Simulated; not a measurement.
# P12Os3, r2SCAN: a self-consistent calculation at fixed positions

Program: an electronic-structure code (development build), plane waves with its own PAW datasets. The cell is a known structure type with other elements put in, then strained and with its atoms displaced. It was generated, and needn't be a real material. It carries a charge of -1 e.

## Input

Lengths are in Å, energies in eV and positions fractional. Keys for the starting density, mixing and convergence are left out.

```yaml
crystal:
  lattice:
    - [7.730364, -0.160704, 0.0907]
    - [-2.784581, 6.950254, -0.054061]
    - [0.046008, -0.977073, 4.713962]
  atoms:
    - { symbol: P, position: [0.113343, 0.291107, 0.805645] }
    - { symbol: P, position: [0.908935, 0.733314, 0.205798] }
    - { symbol: P, position: [0.758398, 0.862128, 0.620902] }
    - { symbol: P, position: [0.235923, 0.153107, 0.42468] }
    - { symbol: Os, position: [0.301915, 0.63706, 0.068857] }
    - { symbol: Os, position: [0.647841, 0.392296, 0.95436] }
    - { symbol: P, position: [0.568002, 0.57895, 0.725364] }
    - { symbol: P, position: [0.472719, 0.470355, 0.260683] }
    - { symbol: Os, position: [0.039783, 0.003872, 0.98597] }
    - { symbol: P, position: [0.595661, 0.928293, 0.335821] }
    - { symbol: P, position: [0.407133, 0.072554, 0.690288] }
    - { symbol: P, position: [0.109036, 0.587127, 0.425418] }
    - { symbol: P, position: [0.937022, 0.383521, 0.631403] }
    - { symbol: P, position: [0.248118, 0.857884, 0.823718] }
    - { symbol: P, position: [0.746811, 0.164098, 0.198298] }
kpoints:
  mp_grid: { grid: [3, 3, 4], shift: [0.0, 0.5, 0.0] }
magnetization:
  spin_polarized: false
scf:
  occupations: { method: gaussian, width: 0.026 }
  lower_state_search: "off"
hamiltonian:
  pseudopotentials: { kind: paw }
  xc: r2scan
total_charge: -1
basis:
  ecutwfc: 500
```

## Result

- Free energy: -43288.7178 eV per cell, -2885.9145 eV per atom (its zero depends on the PAW datasets)
- Energy extrapolated to zero smearing: -43288.7169 eV per cell
- Valence electrons: 109
- k-points at the start of the run: 19
- Spin: not polarised

Electrons near each atom are the smooth valence density's integral over a sphere (radii in Å: P 1.39, Os 1.40). The spheres may overlap, only waves up to 11 Å⁻¹ are summed, and the values aren't ionic charges.

| Atom | Electrons |
|---|---|
| P 1 | 5.18 |
| P 2 | 4.58 |
| P 3 | 4.88 |
| P 4 | 4.79 |
| Os 5 | 15.13 |
| Os 6 | 15.30 |
| P 7 | 5.09 |
| P 8 | 5.15 |
| Os 9 | 15.17 |
| P 10 | 5.16 |
| P 11 | 5.34 |
| P 12 | 5.13 |
| P 13 | 5.19 |
| P 14 | 5.55 |
| P 15 | 4.91 |

Long-wave Fourier components of the smooth valence density, as the integral over the cell of the density times exp(-iG·r), in electrons:

| h k l | d, Å | Re | Im |
|---|---|---|---|
| 1 0 0 | 7.104 | 0.19 | -6.10 |
| 0 1 0 | 6.744 | -4.78 | 1.67 |
| 1 -1 0 | 6.281 | 5.92 | -3.16 |
| 0 0 1 | 4.710 | 26.7 | 0.99 |
| 0 1 -1 | 4.298 | -10.9 | -1.18 |
| 1 1 0 | 4.143 | 26.6 | -2.26 |
| 1 -1 1 | 4.050 | 13.4 | -2.95 |
| 1 0 -1 | 4.035 | 3.35 | -4.94 |
| 2 -1 0 | 3.825 | 19.5 | 5.10 |
| 1 0 1 | 3.824 | -1.19 | -2.25 |
| 1 -2 0 | 3.655 | 22.1 | 1.67 |
| 2 0 0 | 3.552 | -2.52 | -11.0 |
| 1 -1 -1 | 3.538 | -1.83 | -8.54 |
| 0 1 1 | 3.535 | 2.32 | 2.61 |

This state isn't known to be the ground state.
